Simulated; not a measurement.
# Cu4Pb3Ge4, RPBE: a self-consistent calculation at fixed positions

Program: an electronic-structure code (development build), plane waves with its own PAW datasets. The cell is a known structure type with other elements put in, at an estimated volume. It was generated, and needn't be a real material.

## Input

Lengths are in Å, energies in eV and positions fractional. Keys for the starting density, mixing and convergence are left out.

```yaml
crystal:
  lattice:
    - [0.0, 0.0, 4.244375]
    - [0.0, -6.727807, 0.0]
    - [7.047069, 3.363903, -2.122187]
  atoms:
    - { symbol: Cu, position: [0.3288, 0.1448, 0.6576] }
    - { symbol: Cu, position: [0.6712, 0.8552, 0.3424] }
    - { symbol: Cu, position: [0.3288, 0.5128, 0.6576] }
    - { symbol: Cu, position: [0.6712, 0.4872, 0.3424] }
    - { symbol: Pb, position: [0.1324, 0.1324, 0.2648] }
    - { symbol: Pb, position: [0.8676, 0.8676, 0.7352] }
    - { symbol: Ge, position: [0.217, 0.717, 0.434] }
    - { symbol: Ge, position: [0.783, 0.283, 0.566] }
    - { symbol: Pb, position: [0.0, 0.5, 0.0] }
    - { symbol: Ge, position: [0.5, 0.808, 0.0] }
    - { symbol: Ge, position: [0.5, 0.192, 0.0] }
kpoints:
  mp_grid: { grid: [5, 3, 3], shift: [0.5, 0.0, 0.5] }
magnetization:
  spin_polarized: false
scf:
  occupations: { method: fermi_dirac }
  lower_state_search: "off"
hamiltonian:
  pseudopotentials: { kind: paw }
  xc: rpbe
basis:
  ecutwfc: 420
```

## Result

- Free energy: -79486.7311 eV per cell, -7226.0665 eV per atom (its zero depends on the PAW datasets)
- Energy extrapolated to zero smearing: -79486.6372 eV per cell
- Valence electrons: 174
- k-points at the start of the run: 16
- Spin: not polarised

Electrons near each atom are the smooth valence density's integral over a sphere (radii in Å: Cu 1.40, Pb 1.40, Ge 1.40). The spheres may overlap, only waves up to 11 Å⁻¹ are summed, and the values aren't ionic charges.

| Atom | Electrons |
|---|---|
| Cu 1 | 18.64 |
| Cu 2 | 18.64 |
| Cu 3 | 18.64 |
| Cu 4 | 18.64 |
| Pb 5 | 12.02 |
| Pb 6 | 12.02 |
| Ge 7 | 13.05 |
| Ge 8 | 13.05 |
| Pb 9 | 11.93 |
| Ge 10 | 13.00 |
| Ge 11 | 13.00 |

Long-wave Fourier components of the smooth valence density, as its integral over the cell times exp(-iG·r), in electrons:

| h k l | d, Å | Re | Im |
|---|---|---|---|
| 0 0 1 | 7.047 | -27.3 | 0.00 |
| 0 1 0 | 6.072 | -5.68 | 0.00 |
| 0 1 -1 | 6.072 | -5.68 | 0.00 |
| 1 0 0 | 4.064 | -26.1 | 0.00 |
| 1 0 -1 | 4.064 | -26.1 | 0.00 |
| 0 1 1 | 3.852 | 22.1 | 0.00 |
| 0 1 -2 | 3.852 | 22.1 | 0.00 |
| 1 1 -1 | 3.590 | 5.24 | 0.00 |
| 1 -1 0 | 3.590 | 5.24 | 0.00 |
| 0 0 2 | 3.523 | 1.99 | 0.00 |
| 0 2 -1 | 3.364 | -11.0 | 0.00 |
| 1 1 0 | 3.199 | -11.5 | 0.00 |
| 1 1 -2 | 3.199 | -11.5 | 0.00 |
| 1 -1 1 | 3.199 | -11.5 | 0.00 |

This state isn't known to be the ground state.
